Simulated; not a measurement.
# In8Ni2La2, PBE: a self-consistent calculation at fixed positions

Program: an electronic-structure code (development build), plane waves with its own PAW datasets. The cell is a crystal's, with a point defect. It was generated, and needn't be a real material.

## Input

Lengths are in Å, energies in eV and positions fractional. Keys for the starting density, mixing and convergence are left out.

```yaml
crystal:
  lattice:
    - [4.477481, -0.058557, 0.02725]
    - [2.349106, -8.439639, -0.239955]
    - [-0.043903, -0.216763, -7.262056]
  atoms:
    - { symbol: In, position: [0.518732, 0.020108, 0.982246] }
    - { symbol: In, position: [0.454514, 0.997301, 0.515194] }
    - { symbol: In, position: [0.75534, 0.457543, 0.741701] }
    - { symbol: Ni, position: [0.226436, 0.538594, 0.226609] }
    - { symbol: In, position: [0.371237, 0.37795, 0.934065] }
    - { symbol: In, position: [0.650079, 0.640616, 0.413419] }
    - { symbol: In, position: [0.644887, 0.603164, 0.056066] }
    - { symbol: In, position: [0.303957, 0.352659, 0.548888] }
    - { symbol: La, position: [0.220504, 0.74364, 0.784983] }
    - { symbol: La, position: [0.882615, 0.24413, 0.28875] }
    - { symbol: In, position: [0.947155, 0.16826, 0.758262] }
    - { symbol: Ni, position: [0.018124, 0.844055, 0.246567] }
kpoints:
  mp_grid: { grid: [4, 2, 3], shift: [0.0, 0.0, 0.5] }
magnetization:
  spin_polarized: false
scf:
  occupations: { method: fermi_dirac }
  lower_state_search: "off"
hamiltonian:
  pseudopotentials: { kind: paw }
  xc: pbe
basis:
  ecutwfc: 420
```

## Result

- Free energy: -68959.6863 eV per cell, -5746.6405 eV per atom (its zero depends on the PAW datasets)
- Energy extrapolated to zero smearing: -68959.5838 eV per cell
- Valence electrons: 162
- k-points at the start of the run: 14
- Spin: not polarised

Electrons near each atom are the smooth valence density's integral over a sphere (radii in Å: In 1.40, Ni 1.38, La 1.40). The spheres may overlap, only waves up to 11 Å⁻¹ are summed, and the values aren't ionic charges.

| Atom | Electrons |
|---|---|
| In 1 | 11.42 |
| In 2 | 11.45 |
| In 3 | 12.10 |
| Ni 4 | 17.68 |
| In 5 | 11.85 |
| In 6 | 11.59 |
| In 7 | 11.89 |
| In 8 | 11.72 |
| La 9 | 8.34 |
| La 10 | 8.25 |
| In 11 | 11.72 |
| Ni 12 | 17.16 |

Long-wave Fourier components of the smooth valence density, as its integral over the cell times exp(-iG·r), in electrons:

| h k l | d, Å | Re | Im |
|---|---|---|---|
| 0 1 0 | 8.397 | -21.9 | 2.33 |
| 0 0 1 | 7.252 | 3.19 | -10.2 |
| 0 1 1 | 5.659 | 22.2 | 7.67 |
| 0 1 -1 | 5.332 | -31.5 | -1.68 |
| 1 1 0 | 4.354 | 5.44 | 6.46 |
| 1 0 0 | 4.296 | -7.43 | -8.61 |
| 0 2 0 | 4.198 | 16.0 | 0.87 |
| 1 0 -1 | 3.743 | 4.39 | 13.4 |
| 1 1 1 | 3.737 | 29.9 | 5.78 |
| 0 2 1 | 3.732 | 4.13 | -7.65 |
| 1 1 -1 | 3.729 | -14.9 | 11.6 |
| 1 0 1 | 3.652 | -11.5 | -10.2 |
| 0 0 2 | 3.626 | -14.8 | 3.63 |
| 1 2 0 | 3.542 | -8.20 | 4.94 |

This state isn't known to be the ground state.
